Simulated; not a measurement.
# Si2Te3, PBE: a self-consistent calculation at fixed positions

Program: an electronic-structure code (development build), plane waves with its own PAW datasets. The cell is a known structure type with other elements put in, then strained and with its atoms displaced. It was generated, and needn't be a real material.

## Input

Lengths are in Å, energies in eV and positions fractional. Keys for the starting density, mixing and convergence are left out.

```yaml
crystal:
  lattice:
    - [3.440434, 5.922932, -0.0142]
    - [-3.442555, 5.924157, 0.014723]
    - [-0.029165, 0.000304, 6.925701]
  atoms:
    - { symbol: Si, position: [0.325567, 0.338387, 0.502033] }
    - { symbol: Si, position: [0.999394, 0.993431, 0.332237] }
    - { symbol: Te, position: [0.992993, 0.66325, 0.223409] }
    - { symbol: Te, position: [0.34447, 0.994645, 0.234027] }
    - { symbol: Te, position: [0.65812, 0.337229, 0.234033] }
kpoints:
  mp_grid: { grid: [3, 3, 3], shift: [0.0, 0.0, 0.5] }
magnetization:
  spin_polarized: false
scf:
  occupations: { method: fermi_dirac }
  lower_state_search: "off"
hamiltonian:
  pseudopotentials: { kind: paw }
  xc: pbe
basis:
  ecutwfc: 420
```

## Result

- Free energy: -22209.2482 eV per cell, -4441.8496 eV per atom (its zero depends on the PAW datasets)
- Energy extrapolated to zero smearing: -22209.2181 eV per cell
- Valence electrons: 56
- k-points at the start of the run: 14
- Spin: not polarised

Electrons near each atom are the smooth valence density's integral over a sphere (radii in Å: Si 1.40, Te 1.40). The spheres may overlap, only waves up to 11 Å⁻¹ are summed, and the values aren't ionic charges.

| Atom | Electrons |
|---|---|
| Si 1 | 2.68 |
| Si 2 | 3.38 |
| Te 3 | 14.09 |
| Te 4 | 14.06 |
| Te 5 | 14.07 |

Long-wave Fourier components of the smooth valence density, as its integral over the cell times exp(-iG·r), in electrons:

| h k l | d, Å | Re | Im |
|---|---|---|---|
| 0 0 1 | 6.926 | 0.63 | -45.0 |
| 0 1 0 | 5.952 | 0.77 | -1.76 |
| 1 0 0 | 5.950 | 0.06 | -1.73 |
| 1 1 0 | 5.923 | 0.16 | 2.66 |
| 0 1 1 | 4.530 | 0.10 | 0.96 |
| 1 0 -1 | 4.529 | -0.02 | 2.49 |
| 1 1 1 | 4.502 | -0.32 | -2.05 |
| 1 1 -1 | 4.501 | -0.59 | -0.20 |
| 0 1 -1 | 4.498 | -0.78 | 3.94 |
| 1 0 1 | 4.497 | 1.34 | 1.41 |
| 0 0 2 | 3.463 | -30.0 | -6.22 |
| 1 -1 0 | 3.441 | -12.8 | -27.1 |
| 1 2 0 | 3.426 | -12.0 | -27.4 |
| 2 1 0 | 3.425 | -13.5 | 26.7 |

This state isn't known to be the ground state.
